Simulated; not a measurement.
# Zr3O12Ba4, r2SCAN: a self-consistent calculation at fixed positions

Program: an electronic-structure code (development build), plane waves with its own PAW datasets. The cell is a crystal's, with a point defect. It was generated, and needn't be a real material.

## Input

Lengths are in Å, energies in eV and positions fractional. Keys for the starting density, mixing and convergence are left out.

```yaml
crystal:
  lattice:
    - [4.23275303, 4.23275303, 0.0]
    - [-4.23275303, 4.23275303, 0.0]
    - [0.0, 0.0, 8.46550607]
  atoms:
    - { symbol: Zr, position: [0.0, 0.0, 0.5] }
    - { symbol: Zr, position: [0.5, 0.5, 0.0] }
    - { symbol: Zr, position: [0.5, 0.5, 0.5] }
    - { symbol: O, position: [0.25, 0.75, 0.0], spin: 0.1667 }
    - { symbol: O, position: [0.25, 0.75, 0.5] }
    - { symbol: O, position: [0.75, 0.25, 0.0], spin: 0.1667 }
    - { symbol: O, position: [0.75, 0.25, 0.5] }
    - { symbol: O, position: [0.25, 0.25, 0.0], spin: 0.1667 }
    - { symbol: O, position: [0.25, 0.25, 0.5] }
    - { symbol: O, position: [0.75, 0.75, 0.0], spin: 0.1667 }
    - { symbol: O, position: [0.75, 0.75, 0.5] }
    - { symbol: O, position: [0.0, 0.0, 0.25], spin: 0.1667 }
    - { symbol: O, position: [0.0, 0.0, 0.75], spin: 0.1667 }
    - { symbol: O, position: [0.5, 0.5, 0.25] }
    - { symbol: O, position: [0.5, 0.5, 0.75] }
    - { symbol: Ba, position: [0.5, 0.0, 0.25] }
    - { symbol: Ba, position: [0.5, 0.0, 0.75] }
    - { symbol: Ba, position: [0.0, 0.5, 0.25] }
    - { symbol: Ba, position: [0.0, 0.5, 0.75] }
kpoints:
  mp_grid: { grid: [3, 3, 2], shift: [0.5, 0.5, 0.0] }
magnetization:
  spin_polarized: true
scf:
  occupations: { method: gaussian, width: 0.0167 }
hamiltonian:
  pseudopotentials: { kind: paw }
  xc: r2scan
basis:
  ecutwfc: 500
total_charge: -3
```

## Result

- Free energy: -43263.0955 eV per cell, -2277.0050 eV per atom (its zero depends on the PAW datasets)
- Energy extrapolated to zero smearing: -43263.0947 eV per cell
- Valence electrons: 151
- k-points at the start of the run: 6
- Spin: collinear
- Total spin moment of the cell: about 1.0 μB

Electrons near each atom are the smooth valence density's integral over a sphere (radii in Å: Zr 1.40, O 0.95, Ba 1.40). The spheres may overlap, only waves up to 11 Å⁻¹ are summed, and the values aren't ionic charges. The spin moments are the program's own, from other spheres that don't overlap.

| Atom | Electrons | Spin moment, μB |
|---|---|---|
| Zr 1 | 10.46 | 0.00 |
| Zr 2 | 10.49 | -0.01 |
| Zr 3 | 10.42 | 0.00 |
| O 4 | 5.60 | 0.23 |
| O 5 | 5.78 | 0.00 |
| O 6 | 5.60 | 0.23 |
| O 7 | 5.78 | 0.00 |
| O 8 | 5.60 | 0.23 |
| O 9 | 5.78 | 0.00 |
| O 10 | 5.60 | 0.23 |
| O 11 | 5.78 | 0.00 |
| O 12 | 5.63 | 0.06 |
| O 13 | 5.63 | 0.06 |
| O 14 | 5.78 | 0.00 |
| O 15 | 5.78 | 0.00 |
| Ba 16 | 7.40 | -0.01 |
| Ba 17 | 7.40 | -0.01 |
| Ba 18 | 7.40 | -0.01 |
| Ba 19 | 7.40 | -0.01 |

Long-wave Fourier components of the smooth valence density, as its integral over the cell times exp(-iG·r), in electrons:

| h k l | d, Å | Re | Im |
|---|---|---|---|
| 0 0 1 | 8.466 | -10.3 | 0.00 |
| 0 1 0 | 5.986 | -9.27 | 0.00 |
| 1 0 0 | 5.986 | -9.27 | 0.00 |
| 0 1 1 | 4.888 | -8.64 | 0.00 |
| 0 1 -1 | 4.888 | -8.64 | 0.00 |
| 1 0 1 | 4.888 | -8.64 | 0.00 |
| 1 0 -1 | 4.888 | -8.64 | 0.00 |
| 0 0 2 | 4.233 | 23.2 | 0.00 |
| 1 1 0 | 4.233 | 23.4 | 0.00 |
| 1 -1 0 | 4.233 | 23.4 | 0.00 |
| 1 1 1 | 3.786 | -7.23 | 0.00 |
| 1 1 -1 | 3.786 | -7.23 | 0.00 |
| 1 -1 1 | 3.786 | -7.23 | 0.00 |
| 1 -1 -1 | 3.786 | -7.23 | 0.00 |

This state isn't known to be the ground state.
